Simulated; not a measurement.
# O6Sr2CuTe, a composed functional +U: a self-consistent calculation at fixed positions

Program: an electronic-structure code (development build), plane waves with its own PAW datasets. The cell matches entry 1521260 of the Crystallography Open Database, at 1.029 times its volume per atom.

## Input

Lengths are in Å, energies in eV and positions fractional. Keys for the starting density, mixing and convergence are left out.

```yaml
crystal:
  lattice:
    - [0.0, 5.483366, 0.0]
    - [5.483366, 0.0, 0.0]
    - [2.741683, 2.741683, -4.274174]
  atoms:
    - { symbol: O, position: [0.206, 0.297, 0.0] }
    - { symbol: O, position: [0.297, 0.794, 0.0] }
    - { symbol: O, position: [0.794, 0.703, 0.0] }
    - { symbol: O, position: [0.703, 0.206, 0.0] }
    - { symbol: O, position: [0.28, 0.28, 0.44] }
    - { symbol: O, position: [0.72, 0.72, 0.56] }
    - { symbol: Sr, position: [0.75, 0.25, 0.5] }
    - { symbol: Sr, position: [0.25, 0.75, 0.5] }
    - { symbol: Cu, position: [0.0, 0.0, 0.0] }
    - { symbol: Te, position: [0.5, 0.5, 0.0] }
kpoints:
  mp_grid: { grid: [4, 4, 4], shift: [0.0, 0.0, 0.0] }
magnetization:
  spin_polarized: false
scf:
  occupations: { method: fermi_dirac, width: 0.0765 }
  lower_state_search: "off"
hamiltonian:
  pseudopotentials: { kind: paw }
  xc: { exchange: rpbe, correlation: none }
  hubbard:
    projectors: all-electron-ortho-atomic
    sites: [{ species: Cu, l: d, u_eff: 5.46 }]
total_charge: 1
basis:
  ecutwfc: 420
```

## Result

- Free energy: -23884.2559 eV per cell, -2388.4256 eV per atom (its zero depends on the PAW datasets)
- Energy extrapolated to zero smearing: -23884.2202 eV per cell
- Valence electrons: 90
- k-points at the start of the run: 14
- Spin: not polarised

Electrons near each atom are the smooth valence density's integral over a sphere (radii in Å: O 0.95, Sr 1.40, Cu 1.40, Te 1.40). The spheres may overlap, only waves up to 11 Å⁻¹ are summed, and the values aren't ionic charges.

| Atom | Electrons |
|---|---|
| O 1 | 5.69 |
| O 2 | 5.69 |
| O 3 | 5.69 |
| O 4 | 5.69 |
| O 5 | 5.73 |
| O 6 | 5.73 |
| Sr 7 | 8.00 |
| Sr 8 | 8.00 |
| Cu 9 | 18.70 |
| Te 10 | 15.25 |

Eigenvalues of the Hubbard occupation matrices (for one spin):

- Cu 9 3d: 0.69 0.98 0.99 1.00 1.00

Long-wave Fourier components of the smooth valence density, as its integral over the cell times exp(-iG·r), in electrons:

| h k l | d, Å | Re | Im |
|---|---|---|---|
| 0 1 0 | 4.615 | 2.34 | 0.00 |
| 0 1 1 | 4.615 | 2.34 | 0.00 |
| 1 0 0 | 4.615 | 2.34 | 0.00 |
| 1 0 1 | 4.615 | 2.34 | 0.00 |
| 0 0 1 | 4.274 | 26.1 | 0.00 |
| 1 1 1 | 3.877 | 23.3 | 0.00 |
| 1 -1 0 | 3.877 | 23.3 | 0.00 |
| 1 1 0 | 2.872 | 22.1 | 0.00 |
| 1 1 2 | 2.872 | 22.1 | 0.00 |
| 1 -1 1 | 2.872 | 22.1 | 0.00 |
| 1 -1 -1 | 2.872 | 22.1 | 0.00 |
| 0 2 1 | 2.742 | 24.9 | 0.00 |
| 2 0 1 | 2.742 | 24.9 | 0.00 |
| 0 1 2 | 2.528 | 9.54 | 0.00 |

This state isn't known to be the ground state.
